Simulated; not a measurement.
# Cu4Sb4S8, a composed functional: a self-consistent calculation at fixed positions

Program: an electronic-structure code (development build), plane waves with its own PAW datasets. The cell matches entry 9003580 of the Crystallography Open Database, at 1.025 times its volume per atom.

## Input

Lengths are in Å, energies in eV and positions fractional. Keys for the starting density, mixing and convergence are left out.

```yaml
crystal:
  lattice:
    - [6.06783347, 0.0, 0.0]
    - [0.0, 3.82723202, 0.0]
    - [0.0, 0.0, 14.61502927]
  atoms:
    - { symbol: Cu, position: [0.7478, 0.75, 0.1724] }
    - { symbol: Cu, position: [0.7522, 0.25, 0.6724] }
    - { symbol: Cu, position: [0.2478, 0.75, 0.3276] }
    - { symbol: Cu, position: [0.2522, 0.25, 0.8276] }
    - { symbol: Sb, position: [0.226, 0.25, 0.06333] }
    - { symbol: Sb, position: [0.274, 0.75, 0.56333] }
    - { symbol: Sb, position: [0.726, 0.25, 0.43667] }
    - { symbol: Sb, position: [0.774, 0.75, 0.93667] }
    - { symbol: S, position: [0.6221, 0.25, 0.095] }
    - { symbol: S, position: [0.8779, 0.75, 0.595] }
    - { symbol: S, position: [0.1221, 0.25, 0.405] }
    - { symbol: S, position: [0.3779, 0.75, 0.905] }
    - { symbol: S, position: [0.1294, 0.75, 0.1756] }
    - { symbol: S, position: [0.3706, 0.25, 0.6756] }
    - { symbol: S, position: [0.6294, 0.75, 0.3244] }
    - { symbol: S, position: [0.8706, 0.25, 0.8244] }
kpoints:
  mp_grid: { grid: [3, 5, 2], shift: [0.5, 0.5, 0.0] }
magnetization:
  spin_polarized: false
scf:
  occupations: { method: fermi_dirac }
  lower_state_search: "off"
hamiltonian:
  pseudopotentials: { kind: paw }
  xc:
    exchange: { pbe: { weight: 1.0, kappa: 1.196, mu: 0.2425 } }
    correlation: lda
basis:
  ecutwfc: 420
```

## Result

- Free energy: -60370.5888 eV per cell, -3773.1618 eV per atom (its zero depends on the PAW datasets)
- Energy extrapolated to zero smearing: -60370.5870 eV per cell
- Valence electrons: 184
- k-points at the start of the run: 12
- Spin: not polarised

Electrons near each atom are the smooth valence density's integral over a sphere (radii in Å: Cu 1.40, Sb 1.40, S 1.32). The spheres may overlap, only waves up to 11 Å⁻¹ are summed, and the values aren't ionic charges.

| Atom | Electrons |
|---|---|
| Cu 1 | 18.66 |
| Cu 2 | 18.66 |
| Cu 3 | 18.66 |
| Cu 4 | 18.66 |
| Sb 5 | 12.99 |
| Sb 6 | 12.99 |
| Sb 7 | 12.99 |
| Sb 8 | 12.99 |
| S 9 | 5.46 |
| S 10 | 5.46 |
| S 11 | 5.46 |
| S 12 | 5.46 |
| S 13 | 5.45 |
| S 14 | 5.45 |
| S 15 | 5.45 |
| S 16 | 5.45 |

Long-wave Fourier components of the smooth valence density, as its integral over the cell times exp(-iG·r), in electrons:

| h k l | d, Å | Re | Im |
|---|---|---|---|
| 0 0 2 | 7.308 | -7.83 | 0.00 |
| 1 0 1 | 5.604 | 0.91 | 0.00 |
| 1 0 -1 | 5.604 | 0.91 | 0.00 |
| 1 0 2 | 4.668 | 24.3 | 0.00 |
| 1 0 -2 | 4.668 | -24.3 | 0.00 |
| 1 0 3 | 3.799 | -4.21 | 0.00 |
| 1 0 -3 | 3.799 | -4.21 | 0.00 |
| 0 1 1 | 3.702 | 44.8 | 0.00 |
| 0 1 -1 | 3.702 | -44.8 | 0.00 |
| 0 0 4 | 3.654 | -38.3 | 0.00 |
| 1 1 1 | 3.160 | -51.1 | 0.00 |
| 1 1 -1 | 3.160 | -51.1 | 0.00 |
| 1 -1 1 | 3.160 | 51.1 | 0.00 |
| 1 -1 -1 | 3.160 | 51.1 | 0.00 |

This state isn't known to be the ground state.
